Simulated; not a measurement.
# Pt3Se3Nd3, PBE: a self-consistent calculation at fixed positions

Program: an electronic-structure code (development build), plane waves with its own PAW datasets. The cell is a known structure type with other elements put in, then strained and with its atoms displaced. It was generated, and needn't be a real material.

## Input

Lengths are in Å, energies in eV and positions fractional. Keys for the starting density, mixing and convergence are left out.

```yaml
crystal:
  lattice:
    - [8.038405, 0.012342, 0.023976]
    - [-4.008514, 6.775451, -0.194599]
    - [0.013177, -0.115883, 4.272295]
  atoms:
    - { symbol: Pt, position: [0.336229, 0.672619, 0.509693] }
    - { symbol: Pt, position: [0.661684, 0.338635, 0.510392] }
    - { symbol: Se, position: [0.242852, 0.000988, 0.482643] }
    - { symbol: Se, position: [0.761709, 0.757284, 0.479047] }
    - { symbol: Se, position: [0.995276, 0.239088, 0.492023] }
    - { symbol: Pt, position: [0.991973, 0.995771, 0.985705] }
    - { symbol: Nd, position: [0.599835, 0.007595, 0.011934] }
    - { symbol: Nd, position: [0.403187, 0.423108, 0.001408] }
    - { symbol: Nd, position: [0.000916, 0.582194, 0.000449] }
kpoints:
  mp_grid: { grid: [3, 3, 4], shift: [0.0, 0.5, 0.5] }
magnetization:
  spin_polarized: false
scf:
  occupations: { method: cold, width: 0.0529 }
  lower_state_search: "off"
hamiltonian:
  pseudopotentials: { kind: paw }
  xc: pbe
basis:
  ecutwfc: 420
```

## Result

- Free energy: -75970.4231 eV per cell, -8441.1581 eV per atom (its zero depends on the PAW datasets)
- Energy extrapolated to zero smearing: -75970.4141 eV per cell
- Valence electrons: 144
- k-points at the start of the run: 18
- Spin: not polarised

Electrons near each atom are the smooth valence density's integral over a sphere (radii in Å: Pt 1.40, Se 1.40, Nd 1.40). The spheres may overlap, only waves up to 11 Å⁻¹ are summed, and the values aren't ionic charges.

| Atom | Electrons |
|---|---|
| Pt 1 | 16.84 |
| Pt 2 | 16.81 |
| Se 3 | 14.80 |
| Se 4 | 14.82 |
| Se 5 | 14.83 |
| Pt 6 | 16.76 |
| Nd 7 | 11.41 |
| Nd 8 | 11.41 |
| Nd 9 | 11.39 |

Long-wave Fourier components of the smooth valence density, as its integral over the cell times exp(-iG·r), in electrons:

| h k l | d, Å | Re | Im |
|---|---|---|---|
| 1 0 0 | 6.923 | 8.29 | 1.23 |
| 1 -1 0 | 6.903 | 8.21 | 1.50 |
| 0 1 0 | 6.774 | 7.55 | 0.71 |
| 0 0 1 | 4.268 | -25.3 | -1.56 |
| 2 -1 0 | 4.019 | 18.1 | 8.05 |
| 1 1 0 | 3.943 | 19.0 | -5.99 |
| 1 -2 0 | 3.932 | 17.4 | -7.04 |
| 0 1 -1 | 3.702 | 4.91 | 1.55 |
| 1 -1 1 | 3.684 | 5.68 | 1.71 |
| 1 0 -1 | 3.670 | 6.85 | 0.46 |
| 1 0 1 | 3.597 | 7.75 | 0.53 |
| 1 -1 -1 | 3.578 | 6.30 | 3.37 |
| 0 1 1 | 3.526 | 6.55 | -1.69 |
| 2 0 0 | 3.462 | 1.98 | 2.30 |

This state isn't known to be the ground state.
